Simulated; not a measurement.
# Se6ZrV, PBE: a self-consistent calculation at fixed positions

Program: an electronic-structure code (development build), plane waves with its own PAW datasets. The cell is a known structure type with other elements put in, then strained and with its atoms displaced. It was generated, and needn't be a real material.

## Input

Lengths are in Å, energies in eV and positions fractional. Keys for the starting density, mixing and convergence are left out.

```yaml
crystal:
  lattice:
    - [-0.129632, 4.953773, 4.972791]
    - [4.941783, -0.132588, 4.975747]
    - [5.065805, 5.080751, -0.25661]
  atoms:
    - { symbol: Se, position: [0.263287, 0.738616, 0.254812] }
    - { symbol: Se, position: [0.224212, 0.750221, 0.739597] }
    - { symbol: Se, position: [0.756156, 0.231035, 0.783733] }
    - { symbol: Se, position: [0.769582, 0.24315, 0.234843] }
    - { symbol: Se, position: [0.247705, 0.273787, 0.741198] }
    - { symbol: Se, position: [0.759634, 0.743483, 0.29341] }
    - { symbol: Zr, position: [0.024125, 0.993333, 0.983812] }
    - { symbol: V, position: [0.50132, 0.491079, 0.519018], spin: 2.0 }
kpoints:
  mp_grid: { grid: [3, 3, 3], shift: [0.5, 0.0, 0.0] }
magnetization:
  spin_polarized: true
  magnetic_field: -36.4
scf:
  occupations: { method: fermi_dirac }
hamiltonian:
  pseudopotentials: { kind: paw }
  xc: pbe
basis:
  ecutwfc: 420
```

## Result

- Free energy: -39912.2971 eV per cell, -4989.0371 eV per atom (its zero depends on the PAW datasets)
- Energy extrapolated to zero smearing: -39912.1494 eV per cell
- Valence electrons: 121
- k-points at the start of the run: 14
- Spin: collinear
- Total spin moment of the cell: about -0.2 μB

Electrons near each atom are the smooth valence density's integral over a sphere (radii in Å: Se 1.40, Zr 1.40, V 1.40). The spheres may overlap, only waves up to 11 Å⁻¹ are summed, and the values aren't ionic charges. The spin moments are the program's own, from other spheres that don't overlap.

| Atom | Electrons | Spin moment, μB |
|---|---|---|
| Se 1 | 14.86 | -0.09 |
| Se 2 | 14.98 | -0.08 |
| Se 3 | 14.97 | -0.09 |
| Se 4 | 14.84 | -0.11 |
| Se 5 | 14.94 | -0.11 |
| Se 6 | 14.81 | -0.11 |
| Zr 7 | 10.34 | 0.02 |
| V 8 | 12.05 | 0.64 |

Long-wave Fourier components of the smooth valence density, as its integral over the cell times exp(-iG·r), in electrons:

| h k l | d, Å | Re | Im |
|---|---|---|---|
| 0 0 1 | 6.065 | -3.20 | 2.59 |
| 0 1 0 | 5.872 | -2.99 | 0.00 |
| 1 0 0 | 5.868 | 2.74 | -1.26 |
| 1 1 1 | 5.671 | -0.36 | -0.28 |
| 1 1 0 | 5.093 | 46.9 | 3.69 |
| 1 0 1 | 5.079 | 46.3 | 2.35 |
| 0 1 1 | 5.064 | 46.6 | -7.29 |
| 0 1 -1 | 3.692 | -6.37 | -6.72 |
| 1 0 -1 | 3.684 | -7.56 | 0.14 |
| 1 -1 0 | 3.591 | -7.48 | 2.66 |
| 1 1 2 | 3.580 | -8.52 | -7.60 |
| 2 1 1 | 3.508 | -7.73 | 9.82 |
| 1 2 1 | 3.505 | -6.72 | 2.58 |
| 1 1 -1 | 3.156 | 8.64 | -2.26 |

This state isn't known to be the ground state.
